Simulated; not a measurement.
# NdNi5, PBE +U: a self-consistent calculation at fixed positions

Program: an electronic-structure code (development build), plane waves with its own PAW datasets. The cell matches entry 1537879 of the Crystallography Open Database, at 0.987 times its volume per atom.

## Input

Lengths are in Å, energies in eV and positions fractional. Keys for the starting density, mixing and convergence are left out.

```yaml
crystal:
  lattice:
    - [4.93496291, 0.0, 0.0]
    - [-2.46748146, 4.27380136, 0.0]
    - [0.0, 0.0, 3.95912279]
  atoms:
    - { symbol: Nd, position: [0.0, 0.0, 0.0], spin: 3.0 }
    - { symbol: Ni, position: [0.3333, 0.6667, 0.0], spin: -2.0 }
    - { symbol: Ni, position: [0.6666, 0.3333, 0.0], spin: 2.0 }
    - { symbol: Ni, position: [0.5, 0.0, 0.5], spin: -2.0 }
    - { symbol: Ni, position: [0.5, 0.5, 0.5], spin: 2.0 }
    - { symbol: Ni, position: [0.0, 0.5, 0.5], spin: -2.0 }
kpoints:
  mp_grid: { grid: [4, 4, 5], shift: [0.0, 0.0, 0.0] }
magnetization:
  spin_polarized: true
scf:
  occupations: { method: fermi_dirac }
hamiltonian:
  pseudopotentials: { kind: paw }
  xc: pbe
  hubbard: { projectors: atomic, sites: [{ species: Nd, l: f, u_eff: 3.13 }] }
basis:
  ecutwfc: 420
```

## Result

- Free energy: -36530.7619 eV per cell, -6088.4603 eV per atom (its zero depends on the PAW datasets)
- Energy extrapolated to zero smearing: -36530.6457 eV per cell
- Valence electrons: 104
- k-points at the start of the run: 42 (the crystal's symmetry wasn't imposed)
- Spin: collinear
- Total spin moment of the cell: about 1.9 μB

Electrons near each atom are the smooth valence density's integral over a sphere (radii in Å: Nd 1.40, Ni 1.38). The spheres may overlap, only waves up to 11 Å⁻¹ are summed, and the values aren't ionic charges. The spin moments are the program's own, from other spheres that don't overlap.

| Atom | Electrons | Spin moment, μB |
|---|---|---|
| Nd 1 | 11.56 | 3.03 |
| Ni 2 | 17.90 | -0.27 |
| Ni 3 | 17.90 | -0.27 |
| Ni 4 | 17.88 | -0.31 |
| Ni 5 | 17.89 | -0.31 |
| Ni 6 | 17.89 | -0.31 |

Eigenvalues of the Hubbard occupation matrices (spin up; spin down):

- Nd 1 4f: 0.02 0.03 0.03 0.03 1.00 1.00 1.00; 0.01 0.01 0.01 0.01 0.01 0.02 0.02

Long-wave Fourier components of the smooth valence density, as its integral over the cell times exp(-iG·r), in electrons:

| h k l | d, Å | Re | Im |
|---|---|---|---|
| 1 -1 0 | 4.274 | -21.8 | 0.00 |
| 1 0 0 | 4.274 | -21.8 | 0.00 |
| 0 1 0 | 4.274 | -21.8 | 0.00 |
| 0 0 1 | 3.959 | -6.40 | 0.00 |
| 1 -1 1 | 2.904 | 6.24 | 0.00 |
| 1 -1 -1 | 2.904 | 6.24 | 0.00 |
| 1 0 1 | 2.904 | 6.24 | 0.00 |
| 1 0 -1 | 2.904 | 6.24 | 0.00 |
| 0 1 1 | 2.904 | 6.25 | 0.00 |
| 0 1 -1 | 2.904 | 6.25 | 0.00 |
| 2 -1 0 | 2.467 | 17.0 | 0.02 |
| 1 -2 0 | 2.467 | 17.0 | 0.01 |
| 1 1 0 | 2.467 | 17.0 | 0.01 |
| 2 -2 0 | 2.137 | 25.6 | -0.01 |

This state isn't known to be the ground state. An open f shell has many self-consistent states, and a run often ends in a higher one.
